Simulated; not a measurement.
# Ir2Ni2Ba, PBE: a self-consistent calculation at fixed positions

Program: an electronic-structure code (development build), plane waves with its own PAW datasets. The cell is a known structure type with other elements put in, then strained and with its atoms displaced. It was generated, and needn't be a real material.

## Input

Lengths are in Å, energies in eV and positions fractional. Keys for the starting density, mixing and convergence are left out.

```yaml
crystal:
  lattice:
    - [0.046917, 3.948435, 0.017369]
    - [4.025992, 0.046917, -0.076057]
    - [2.146693, 1.972501, -5.868486]
  atoms:
    - { symbol: Ir, position: [0.743951, 0.29283, 0.477175] }
    - { symbol: Ir, position: [0.331998, 0.750302, 0.520588] }
    - { symbol: Ni, position: [0.324186, 0.426221, 0.244069] }
    - { symbol: Ni, position: [0.593139, 0.633834, 0.773894] }
    - { symbol: Ba, position: [0.927282, 0.946838, 0.032755] }
kpoints:
  mp_grid: { grid: [5, 5, 3], shift: [0.5, 0.0, 0.5] }
magnetization:
  spin_polarized: false
scf:
  occupations: { method: fermi_dirac }
  lower_state_search: "off"
hamiltonian:
  pseudopotentials: { kind: paw }
  xc: pbe
basis:
  ecutwfc: 420
```

## Result

- Free energy: -41497.2617 eV per cell, -8299.4523 eV per atom (its zero depends on the PAW datasets)
- Energy extrapolated to zero smearing: -41497.1269 eV per cell
- Valence electrons: 80
- k-points at the start of the run: 38
- Spin: not polarised

Electrons near each atom are the smooth valence density's integral over a sphere (radii in Å: Ir 1.40, Ni 1.38, Ba 1.40). The spheres may overlap, only waves up to 11 Å⁻¹ are summed, and the values aren't ionic charges.

| Atom | Electrons |
|---|---|
| Ir 1 | 16.08 |
| Ir 2 | 16.16 |
| Ni 3 | 17.91 |
| Ni 4 | 17.95 |
| Ba 5 | 7.51 |

Long-wave Fourier components of the smooth valence density, as its integral over the cell times exp(-iG·r), in electrons:

| h k l | d, Å | Re | Im |
|---|---|---|---|
| 0 0 1 | 5.836 | -18.7 | -1.89 |
| 0 1 1 | 3.849 | -14.9 | 5.61 |
| 0 1 0 | 3.760 | -21.8 | 6.47 |
| 1 0 0 | 3.750 | -21.1 | -1.41 |
| 1 0 1 | 3.729 | -9.52 | -5.87 |
| 0 0 2 | 2.918 | -4.84 | 1.95 |
| 1 1 1 | 2.852 | 12.2 | 8.65 |
| 0 1 2 | 2.851 | 22.6 | -5.79 |
| 1 -1 0 | 2.785 | 9.34 | 13.3 |
| 1 0 -1 | 2.784 | 21.8 | 6.68 |
| 1 0 2 | 2.758 | 6.78 | 4.17 |
| 0 1 -1 | 2.745 | 20.9 | -1.08 |
| 1 1 2 | 2.583 | 19.5 | -4.59 |
| 1 -1 -1 | 2.546 | 15.9 | -2.18 |

This state isn't known to be the ground state.
